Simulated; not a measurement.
# Y2V2O6, PBE +U: a self-consistent calculation at fixed positions

Program: an electronic-structure code (development build), plane waves with its own PAW datasets. The cell is a known structure type with other elements put in, then strained and with its atoms displaced. It was generated, and needn't be a real material.

## Input

Lengths are in Å, energies in eV and positions fractional. Keys for the starting density, mixing and convergence are left out.

```yaml
crystal:
  lattice:
    - [1.806036, 3.109647, 0.020515]
    - [-1.807292, 3.110372, 0.014717]
    - [0.016574, 0.058149, 10.283041]
  atoms:
    - { symbol: "Y", position: [0.981026, 0.973279, 0.98805] }
    - { symbol: "Y", position: [0.00903, 0.984471, 0.505055] }
    - { symbol: V, position: [0.301846, 0.350248, 0.258454] }
    - { symbol: V, position: [0.660461, 0.651252, 0.736222] }
    - { symbol: O, position: [0.009247, 0.994993, 0.247491] }
    - { symbol: O, position: [0.029045, 0.008122, 0.745683] }
    - { symbol: O, position: [0.332511, 0.34742, 0.0756] }
    - { symbol: O, position: [0.672041, 0.655674, 0.573216] }
    - { symbol: O, position: [0.352705, 0.288529, 0.427829] }
    - { symbol: O, position: [0.652425, 0.669344, 0.932205] }
kpoints:
  mp_grid: { grid: [6, 6, 2], shift: [0.5, 0.5, 0.0] }
magnetization:
  spin_polarized: true
scf:
  occupations: { method: fermi_dirac }
hamiltonian:
  pseudopotentials: { kind: paw }
  xc: pbe
  hubbard:
    projectors: all-electron-ortho-atomic
    sites: [{ species: V, l: d, u_eff: 1.85 }, { species: O, l: p, u_eff: 0.0 }]
    v: [{ species: [V, O], l: [d, p], v: 1.17, r_cut: 2.012 }]
basis:
  ecutwfc: 420
```

## Result

- Free energy: -16935.9490 eV per cell, -1693.5949 eV per atom (its zero depends on the PAW datasets)
- Energy extrapolated to zero smearing: -16935.9192 eV per cell
- Valence electrons: 84
- k-points at the start of the run: 36
- Spin: collinear
- Total spin moment of the cell: about 4.0 μB

Electrons near each atom are the smooth valence density's integral over a sphere (radii in Å: Y 1.40, V 1.40, O 0.95). The spheres may overlap, only waves up to 11 Å⁻¹ are summed, and the values aren't ionic charges. The spin moments are the program's own, from other spheres that don't overlap.

| Atom | Electrons | Spin moment, μB |
|---|---|---|
| Y 1 | 9.33 | 0.00 |
| Y 2 | 9.29 | 0.01 |
| V 3 | 13.15 | 1.24 |
| V 4 | 13.33 | 1.27 |
| O 5 | 5.69 | 0.01 |
| O 6 | 5.72 | 0.02 |
| O 7 | 5.81 | -0.01 |
| O 8 | 5.97 | -0.01 |
| O 9 | 5.90 | -0.01 |
| O 10 | 5.85 | 0.01 |

Long-wave Fourier components of the smooth valence density, as its integral over the cell times exp(-iG·r), in electrons:

| h k l | d, Å | Re | Im |
|---|---|---|---|
| 0 0 1 | 10.283 | -1.66 | 0.80 |
| 0 0 2 | 5.141 | -2.53 | -0.86 |
| 0 0 3 | 3.428 | 3.98 | 2.01 |
| 0 1 0 | 3.125 | 1.65 | 1.08 |
| 1 0 0 | 3.124 | 2.97 | -1.45 |
| 1 1 0 | 3.110 | 2.69 | -0.84 |
| 1 0 1 | 2.996 | -20.7 | -0.78 |
| 0 1 1 | 2.992 | -20.7 | 1.30 |
| 0 1 -1 | 2.987 | 19.5 | 0.83 |
| 1 1 1 | 2.986 | 23.3 | 4.37 |
| 1 0 -1 | 2.982 | 21.4 | 1.42 |
| 1 1 -1 | 2.967 | -20.9 | -0.52 |
| 1 0 2 | 2.680 | 3.57 | 2.36 |
| 1 1 2 | 2.674 | 1.18 | 2.41 |

This state isn't known to be the ground state.
